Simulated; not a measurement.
# Ca3Li3Ba3, HSE06: a self-consistent calculation at fixed positions

Program: an electronic-structure code (development build), plane waves with its own PAW datasets. The cell is a known structure type with other elements put in, at an estimated volume. It was generated, and needn't be a real material.

## Input

Lengths are in Å, energies in eV and positions fractional. Keys for the starting density, mixing and convergence are left out.

```yaml
crystal:
  lattice:
    - [2.531874, 4.385331, 0.0]
    - [-2.531874, 4.385331, 0.0]
    - [0.0, 0.0, 11.281287]
  atoms:
    - { symbol: Ca, position: [0.0, 0.0, 0.3342] }
    - { symbol: Ca, position: [0.0, 0.0, 0.6658] }
    - { symbol: Ca, position: [0.0, 0.0, 0.0] }
    - { symbol: Li, position: [0.6667, 0.6666, 0.208] }
    - { symbol: Li, position: [0.6666, 0.6667, 0.792] }
    - { symbol: Li, position: [0.3333, 0.3334, 0.5] }
    - { symbol: Ba, position: [0.3333, 0.3334, 0.1533] }
    - { symbol: Ba, position: [0.3334, 0.3333, 0.8467] }
    - { symbol: Ba, position: [0.6667, 0.6666, 0.5] }
kpoints:
  mp_grid: { grid: [3, 3, 1], shift: [0, 0, 0] }
magnetization:
  spin_polarized: false
scf:
  occupations: { method: fermi_dirac, width: 0.0285 }
hamiltonian:
  pseudopotentials: { kind: paw }
  xc: hse06
basis:
  ecutwfc: 420
```

## Result

The hybrid ran on the mesh above. Its free energy and density were then corrected to a 4×4×2 mesh, by adding the change that a PBE run showed between the two meshes.

- Free energy: -23924.9349 eV per cell, -2658.3261 eV per atom (its zero depends on the PAW datasets)
- Valence electrons: 69
- k-points at the start of the run: 5
- Spin: not polarised

Electrons near each atom are the smooth valence density's integral over a sphere (radii in Å: Ca 1.40, Li 1.40, Ba 1.40). The spheres may overlap, only waves up to 11 Å⁻¹ are summed, and the values aren't ionic charges.

| Atom | Electrons |
|---|---|
| Ca 1 | 8.48 |
| Ca 2 | 8.48 |
| Ca 3 | 8.47 |
| Li 4 | 2.77 |
| Li 5 | 2.77 |
| Li 6 | 2.74 |
| Ba 7 | 7.51 |
| Ba 8 | 7.51 |
| Ba 9 | 7.50 |

Long-wave Fourier components of the smooth valence density, as its integral over the cell times exp(-iG·r), in electrons:

| h k l | d, Å | Re | Im |
|---|---|---|---|
| 0 0 1 | 11.281 | -0.21 | 0.00 |
| 0 0 2 | 5.641 | 0.33 | 0.00 |
| 0 1 0 | 4.385 | 9.59 | -2.86 |
| 1 0 0 | 4.385 | 9.59 | -2.86 |
| 1 1 0 | 4.385 | 9.60 | 2.86 |
| 0 1 1 | 4.087 | 0.06 | -6.80 |
| 0 1 -1 | 4.087 | 0.06 | -6.81 |
| 1 0 1 | 4.087 | 0.06 | -6.81 |
| 1 0 -1 | 4.087 | 0.06 | -6.80 |
| 1 1 1 | 4.087 | 0.06 | 6.80 |
| 1 1 -1 | 4.087 | 0.06 | 6.80 |
| 0 0 3 | 3.760 | 0.47 | 0.00 |
| 0 1 2 | 3.462 | 0.20 | 1.59 |
| 0 1 -2 | 3.462 | 0.20 | 1.59 |

This state isn't known to be the ground state.
